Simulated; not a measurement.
# Ba3As4Li4, r2SCAN: a self-consistent calculation at fixed positions

Program: an electronic-structure code (development build), plane waves with its own PAW datasets. The cell is a slab in vacuum. It was generated, and needn't be a real material.

## Input

Lengths are in Å, energies in eV and positions fractional. Keys for the starting density, mixing and convergence are left out.

```yaml
crystal:
  lattice:
    - [7.358339, 0.0, 0.0]
    - [-3.609679, -8.368267, 0.0]
    - [0.0, 0.0, 21.24705406]
  atoms:
    - { symbol: Ba, position: [0.017183, 0.061256, 0.4541385] }
    - { symbol: Ba, position: [0.430605, 0.780174, 0.48239265] }
    - { symbol: Ba, position: [0.66376, 0.313223, 0.42170175] }
    - { symbol: As, position: [0.698659, 0.135395, 0.57240462] }
    - { symbol: As, position: [0.375272, 0.121089, 0.55763242] }
    - { symbol: As, position: [0.813227, 0.634074, 0.49645947] }
    - { symbol: As, position: [0.191681, 0.44763, 0.40005546] }
    - { symbol: Li, position: [0.014613, 0.460848, 0.5208095] }
    - { symbol: Li, position: [0.457491, 0.455811, 0.5255259] }
    - { symbol: Li, position: [0.087113, 0.785267, 0.59994454] }
    - { symbol: Li, position: [0.707981, 0.820816, 0.59901379] }
kpoints:
  mp_grid: { grid: [3, 2, 1], shift: [0.5, 0.5, 0.0] }
magnetization:
  spin_polarized: false
scf:
  occupations: { method: fermi_dirac }
  lower_state_search: "off"
hamiltonian:
  pseudopotentials: { kind: paw }
  xc: r2scan
efield:
  axis: 3
  dipole_correction: true
basis:
  ecutwfc: 500
```

## Result

- Free energy: -38175.9399 eV per cell, -3470.5400 eV per atom (its zero depends on the PAW datasets)
- Energy extrapolated to zero smearing: -38175.8356 eV per cell
- Valence electrons: 102
- k-points at the start of the run: 3
- Spin: not polarised

Electrons near each atom are the smooth valence density's integral over a sphere (radii in Å: Ba 1.40, As 1.40, Li 1.40). The spheres may overlap, only waves up to 11 Å⁻¹ are summed, and the values aren't ionic charges.

| Atom | Electrons |
|---|---|
| Ba 1 | 7.32 |
| Ba 2 | 7.35 |
| Ba 3 | 7.34 |
| As 4 | 13.96 |
| As 5 | 14.01 |
| As 6 | 13.98 |
| As 7 | 13.83 |
| Li 8 | 2.53 |
| Li 9 | 2.54 |
| Li 10 | 2.31 |
| Li 11 | 2.36 |

Long-wave Fourier components of the smooth valence density, as the integral over the cell of the density times exp(-iG·r), in electrons:

| h k l | d, Å | Re | Im |
|---|---|---|---|
| 0 0 1 | 21.247 | -92.4 | -1.39 |
| 0 0 2 | 10.623 | 67.4 | 0.73 |
| 0 1 0 | 8.368 | -1.07 | -13.8 |
| 0 1 1 | 7.786 | 0.03 | 26.4 |
| 0 1 -1 | 7.786 | 0.54 | -4.67 |
| 0 0 3 | 7.082 | -35.9 | 2.53 |
| 1 0 0 | 6.757 | -5.45 | 5.73 |
| 1 -1 0 | 6.715 | -7.97 | -4.71 |
| 0 1 2 | 6.574 | 0.21 | -28.6 |
| 0 1 -2 | 6.574 | 2.37 | 22.3 |
| 1 0 1 | 6.439 | -2.55 | -13.9 |
| 1 0 -1 | 6.439 | 13.2 | 0.67 |
| 1 -1 1 | 6.403 | 15.7 | 2.03 |
| 1 -1 -1 | 6.403 | -2.82 | 10.7 |

This state isn't known to be the ground state.
